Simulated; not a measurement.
# Au3RbSe2, a composed functional: a self-consistent calculation at fixed positions

Program: an electronic-structure code (development build), plane waves with its own PAW datasets. The cell is strained, with displaced atoms. It was generated, and needn't be a real material.

## Input

Lengths are in Å, energies in eV and positions fractional. Keys for the starting density, mixing and convergence are left out.

```yaml
crystal:
  lattice:
    - [6.237202, 0.003487, 0.061303]
    - [-3.115581, 5.254353, -0.056557]
    - [0.052397, -0.025567, 5.17804]
  atoms:
    - { symbol: Au, position: [0.493911, 0.010568, 0.031141] }
    - { symbol: Au, position: [0.021828, 0.507247, 0.971211] }
    - { symbol: Au, position: [0.453069, 0.479994, 0.974407] }
    - { symbol: Rb, position: [0.037813, 0.041131, 0.438537] }
    - { symbol: Se, position: [0.712226, 0.403104, 0.313179] }
    - { symbol: Se, position: [0.344928, 0.714097, 0.665369] }
kpoints:
  mp_grid: { grid: [2, 2, 2], shift: [0, 0, 0] }
magnetization:
  spin_polarized: false
scf:
  occupations: { method: fermi_dirac }
hamiltonian:
  pseudopotentials: { kind: paw }
  xc:
    exchange: pbe
    correlation: pbe
    exx: { coeff: 0.342, omega: 0.247 }
basis:
  ecutwfc: 420
```

## Result

The hybrid ran on the mesh above. Its free energy and density were then corrected to a 4×4×4 mesh, by adding the change that a PBE run showed between the two meshes.

- Free energy: -53675.4650 eV per cell, -8945.9108 eV per atom (its zero depends on the PAW datasets)
- Valence electrons: 98
- k-points at the start of the run: 8
- Spin: not polarised

Electrons near each atom are the smooth valence density's integral over a sphere (radii in Å: Au 1.40, Rb 1.40, Se 1.40). The spheres may overlap, only waves up to 11 Å⁻¹ are summed, and the values aren't ionic charges.

| Atom | Electrons |
|---|---|
| Au 1 | 17.88 |
| Au 2 | 18.00 |
| Au 3 | 17.86 |
| Rb 4 | 7.46 |
| Se 5 | 15.11 |
| Se 6 | 15.26 |

Long-wave Fourier components of the smooth valence density, as the integral over the cell of the density times exp(-iG·r), in electrons:

| h k l | d, Å | Re | Im |
|---|---|---|---|
| 1 0 0 | 5.366 | -20.3 | -7.07 |
| 1 -1 0 | 5.360 | -24.2 | -0.15 |
| 0 1 0 | 5.256 | -24.1 | 1.54 |
| 0 0 1 | 5.177 | 28.7 | -1.01 |
| 1 -1 1 | 3.766 | -31.7 | -0.83 |
| 1 0 1 | 3.749 | 6.95 | -6.90 |
| 0 1 -1 | 3.707 | 4.33 | -1.80 |
| 1 0 -1 | 3.704 | -33.2 | -2.47 |
| 1 -1 -1 | 3.683 | 6.69 | 4.57 |
| 0 1 1 | 3.670 | -29.9 | -6.34 |
| 2 -1 0 | 3.118 | 15.5 | -1.70 |
| 1 1 0 | 3.056 | 9.36 | -5.88 |
| 1 -2 0 | 3.053 | 10.8 | 9.61 |
| 2 -1 1 | 2.695 | -23.6 | -7.76 |

This state isn't known to be the ground state.
